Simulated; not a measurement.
# Ba4Nb4O12, a composed functional: a self-consistent calculation at fixed positions

Program: an electronic-structure code (development build), plane waves with its own PAW datasets. The cell is strained, with displaced atoms. It was generated, and needn't be a real material.

## Input

Lengths are in Å, energies in eV and positions fractional. Keys for the starting density, mixing and convergence are left out.

```yaml
crystal:
  lattice:
    - [4.067248, 4.070925, -4.089891]
    - [-4.099744, 4.100575, 4.087045]
    - [4.098564, -0.017671, 4.103536]
  atoms:
    - { symbol: Ba, position: [0.252824, 0.250733, 0.498995] }
    - { symbol: Ba, position: [0.748038, 0.752235, 0.501644] }
    - { symbol: Ba, position: [0.500921, 0.998675, 0.992338] }
    - { symbol: Ba, position: [0.996216, 0.505086, 0.008677] }
    - { symbol: Nb, position: [0.997648, 0.001838, 0.994926], spin: 1.0 }
    - { symbol: Nb, position: [0.498257, 0.500326, 0.997037], spin: -1.0 }
    - { symbol: Nb, position: [0.75167, 0.253543, 0.495978], spin: 1.0 }
    - { symbol: Nb, position: [0.242773, 0.743401, 0.499988], spin: -1.0 }
    - { symbol: O, position: [0.623997, 0.379947, 0.748227] }
    - { symbol: O, position: [0.123973, 0.872726, 0.74182] }
    - { symbol: O, position: [0.870415, 0.119987, 0.249368] }
    - { symbol: O, position: [0.376091, 0.625547, 0.253136] }
    - { symbol: O, position: [0.627341, 0.371081, 0.250297] }
    - { symbol: O, position: [0.119157, 0.87722, 0.239391] }
    - { symbol: O, position: [0.87541, 0.123376, 0.746289] }
    - { symbol: O, position: [0.371006, 0.626428, 0.751068] }
    - { symbol: O, position: [0.246903, 0.251172, 0.995639] }
    - { symbol: O, position: [0.747513, 0.750456, 0.000287] }
    - { symbol: O, position: [0.499259, 0.995765, 0.503872] }
    - { symbol: O, position: [0.996451, 0.497733, 0.501872] }
kpoints:
  mp_grid: { grid: [3, 3, 3], shift: [0.0, 0.0, 0.5] }
magnetization:
  spin_polarized: true
scf:
  occupations: { method: fermi_dirac, width: 0.057 }
hamiltonian:
  pseudopotentials: { kind: paw }
  xc: { exchange: rpw86, correlation: pbe }
basis:
  ecutwfc: 420
```

## Result

- Free energy: -49296.9179 eV per cell, -2464.8459 eV per atom (its zero depends on the PAW datasets)
- Energy extrapolated to zero smearing: -49296.8838 eV per cell
- Valence electrons: 164
- k-points at the start of the run: 14
- Spin: collinear, with every site's spin moment under 0.01 μB

Electrons near each atom are the smooth valence density's integral over a sphere (radii in Å: Ba 1.40, Nb 1.40, O 0.95). The spheres may overlap, only waves up to 11 Å⁻¹ are summed, and the values aren't ionic charges.

| Atom | Electrons |
|---|---|
| Ba 1 | 7.41 |
| Ba 2 | 7.42 |
| Ba 3 | 7.41 |
| Ba 4 | 7.42 |
| Nb 5 | 11.88 |
| Nb 6 | 11.83 |
| Nb 7 | 11.88 |
| Nb 8 | 11.86 |
| O 9 | 5.75 |
| O 10 | 5.76 |
| O 11 | 5.75 |
| O 12 | 5.75 |
| O 13 | 5.76 |
| O 14 | 5.75 |
| O 15 | 5.76 |
| O 16 | 5.76 |
| O 17 | 5.76 |
| O 18 | 5.76 |
| O 19 | 5.74 |
| O 20 | 5.79 |

Long-wave Fourier components of the smooth valence density, as the integral over the cell of the density times exp(-iG·r), in electrons:

| h k l | d, Å | Re | Im |
|---|---|---|---|
| 0 1 0 | 6.688 | -0.43 | 0.53 |
| 1 0 0 | 6.656 | 0.55 | 0.63 |
| 0 0 1 | 5.800 | -0.20 | 0.59 |
| 1 -1 0 | 5.778 | 0.15 | 0.39 |
| 0 1 -1 | 4.391 | 0.98 | -0.21 |
| 1 0 -1 | 4.385 | -0.94 | 0.47 |
| 0 1 1 | 4.372 | 0.15 | 0.61 |
| 1 0 1 | 4.360 | 0.51 | -0.51 |
| 1 -1 -1 | 4.096 | 34.4 | -0.45 |
| 1 -1 1 | 4.091 | 34.4 | 0.79 |
| 1 1 0 | 4.086 | 34.3 | 0.79 |
| 1 -2 0 | 3.491 | 1.13 | 1.07 |
| 2 -1 0 | 3.478 | -0.12 | -0.73 |
| 1 1 -1 | 3.350 | -0.42 | -0.08 |

This state isn't known to be the ground state.
